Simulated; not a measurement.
# ZrSe, BLYP: a self-consistent calculation at fixed positions

Program: an electronic-structure code (development build), plane waves with its own PAW datasets. The cell is a known structure type with other elements put in, then strained and with its atoms displaced. It was generated, and needn't be a real material.

## Input

Lengths are in Å, energies in eV and positions fractional. Keys for the starting density, mixing and convergence are left out.

```yaml
crystal:
  lattice:
    - [-0.02129, 2.753196, 2.73731]
    - [2.743233, -0.014934, 2.730954]
    - [2.741871, 2.745478, -0.013572]
  atoms:
    - { symbol: Zr, position: [0.878667, 0.965419, 0.023559] }
    - { symbol: Se, position: [0.495182, 0.419181, 0.606928] }
kpoints:
  mp_grid: { grid: [6, 6, 6], shift: [0.5, 0.5, 0.0] }
magnetization:
  spin_polarized: false
scf:
  occupations: { method: gaussian, width: 0.1801 }
  lower_state_search: "off"
hamiltonian:
  pseudopotentials: { kind: paw }
  xc: blyp
basis:
  ecutwfc: 420
```

## Result

- Free energy: -9677.1508 eV per cell, -4838.5754 eV per atom (its zero depends on the PAW datasets)
- Energy extrapolated to zero smearing: -9677.1377 eV per cell
- Valence electrons: 28
- k-points at the start of the run: 108
- Spin: not polarised

Electrons near each atom are the smooth valence density's integral over a sphere (radii in Å: Zr 1.40, Se 1.40). The spheres may overlap, only waves up to 11 Å⁻¹ are summed, and the values aren't ionic charges.

| Atom | Electrons |
|---|---|
| Zr 1 | 10.37 |
| Se 2 | 15.61 |

Long-wave Fourier components of the smooth valence density, as its integral over the cell times exp(-iG·r), in electrons:

| h k l | d, Å | Re | Im |
|---|---|---|---|
| 1 0 0 | 3.189 | -6.77 | 4.13 |
| 0 1 0 | 3.179 | -3.71 | -4.18 |
| 0 0 1 | 3.178 | -2.58 | 6.17 |
| 1 1 1 | 3.157 | -6.97 | 6.26 |
| 1 0 1 | 2.757 | 12.6 | -3.05 |
| 0 1 1 | 2.753 | 15.5 | -1.31 |
| 1 1 0 | 2.741 | 11.8 | 9.71 |
| 1 -1 0 | 1.956 | 9.32 | -1.98 |
| 1 0 -1 | 1.950 | 7.70 | 7.34 |
| 0 1 -1 | 1.946 | 5.60 | 8.06 |
| 2 1 1 | 1.941 | 7.46 | 2.17 |
| 1 1 2 | 1.940 | 7.53 | -3.60 |
| 1 2 1 | 1.935 | 8.56 | 5.38 |
| 1 -1 -1 | 1.666 | -4.69 | 0.16 |

This state isn't known to be the ground state.
